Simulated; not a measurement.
# BaGd2NiO5, a composed functional: a self-consistent calculation at fixed positions

Program: an electronic-structure code (development build), plane waves with its own PAW datasets. The cell is a known structure type with other elements put in, then strained and with its atoms displaced. It was generated, and needn't be a real material.

## Input

Lengths are in Å, energies in eV and positions fractional. Keys for the starting density, mixing and convergence are left out.

```yaml
crystal:
  lattice:
    - [-0.006071, 5.829508, -0.026096]
    - [3.828124, -0.003943, -0.020195]
    - [1.941602, 2.93844, -5.838232]
  atoms:
    - { symbol: Ba, position: [0.032243, 0.032558, 0.98046] }
    - { symbol: Gd, position: [0.71631, 0.198485, 0.625278] }
    - { symbol: Gd, position: [0.312168, 0.839712, 0.370197] }
    - { symbol: Ni, position: [0.52149, 0.488796, 0.981105] }
    - { symbol: O, position: [0.090434, 0.320228, 0.299055] }
    - { symbol: O, position: [0.555093, 0.362618, 0.340383] }
    - { symbol: O, position: [0.869517, 0.63902, 0.72096] }
    - { symbol: O, position: [0.40584, 0.637012, 0.720046] }
    - { symbol: O, position: [0.473737, 0.976371, 0.004792] }
kpoints:
  mp_grid: { grid: [4, 5, 3], shift: [0.5, 0.5, 0.0] }
magnetization:
  spin_polarized: false
scf:
  occupations: { method: fermi_dirac, width: 0.0644 }
  lower_state_search: "off"
hamiltonian:
  pseudopotentials: { kind: paw }
  xc: { exchange: { b88: 0.69, pbe: 0.31 }, correlation: lyp }
basis:
  ecutwfc: 420
```

## Result

- Free energy: -33336.5374 eV per cell, -3704.0597 eV per atom (its zero depends on the PAW datasets)
- Energy extrapolated to zero smearing: -33336.3913 eV per cell
- Valence electrons: 94
- k-points at the start of the run: 30
- Spin: not polarised

Electrons near each atom are the smooth valence density's integral over a sphere (radii in Å: Ba 1.40, Gd 1.40, Ni 1.38, O 0.95). The spheres may overlap, only waves up to 11 Å⁻¹ are summed, and the values aren't ionic charges.

| Atom | Electrons |
|---|---|
| Ba 1 | 7.38 |
| Gd 2 | 16.02 |
| Gd 3 | 15.99 |
| Ni 4 | 18.06 |
| O 5 | 5.63 |
| O 6 | 5.61 |
| O 7 | 5.69 |
| O 8 | 5.62 |
| O 9 | 5.81 |

Long-wave Fourier components of the smooth valence density, as its integral over the cell times exp(-iG·r), in electrons:

| h k l | d, Å | Re | Im |
|---|---|---|---|
| 0 0 1 | 5.815 | 1.19 | 3.30 |
| 1 0 1 | 5.230 | -29.5 | -1.13 |
| 1 0 0 | 5.193 | -24.9 | 0.52 |
| 0 1 1 | 3.647 | -7.91 | -2.99 |
| 0 1 0 | 3.625 | -6.81 | -3.22 |
| 1 0 2 | 3.241 | 6.45 | -3.87 |
| 1 0 -1 | 3.215 | 8.57 | -0.20 |
| 1 -1 0 | 3.203 | -5.85 | -3.34 |
| 1 1 1 | 3.197 | -9.20 | 2.52 |
| 2 0 1 | 2.915 | 23.0 | -7.09 |
| 0 0 2 | 2.907 | 6.05 | 7.06 |
| 1 1 2 | 2.817 | 25.2 | 1.51 |
| 1 -1 -1 | 2.810 | 25.0 | -2.85 |
| 1 -1 1 | 2.801 | 22.8 | -0.18 |

This state isn't known to be the ground state.
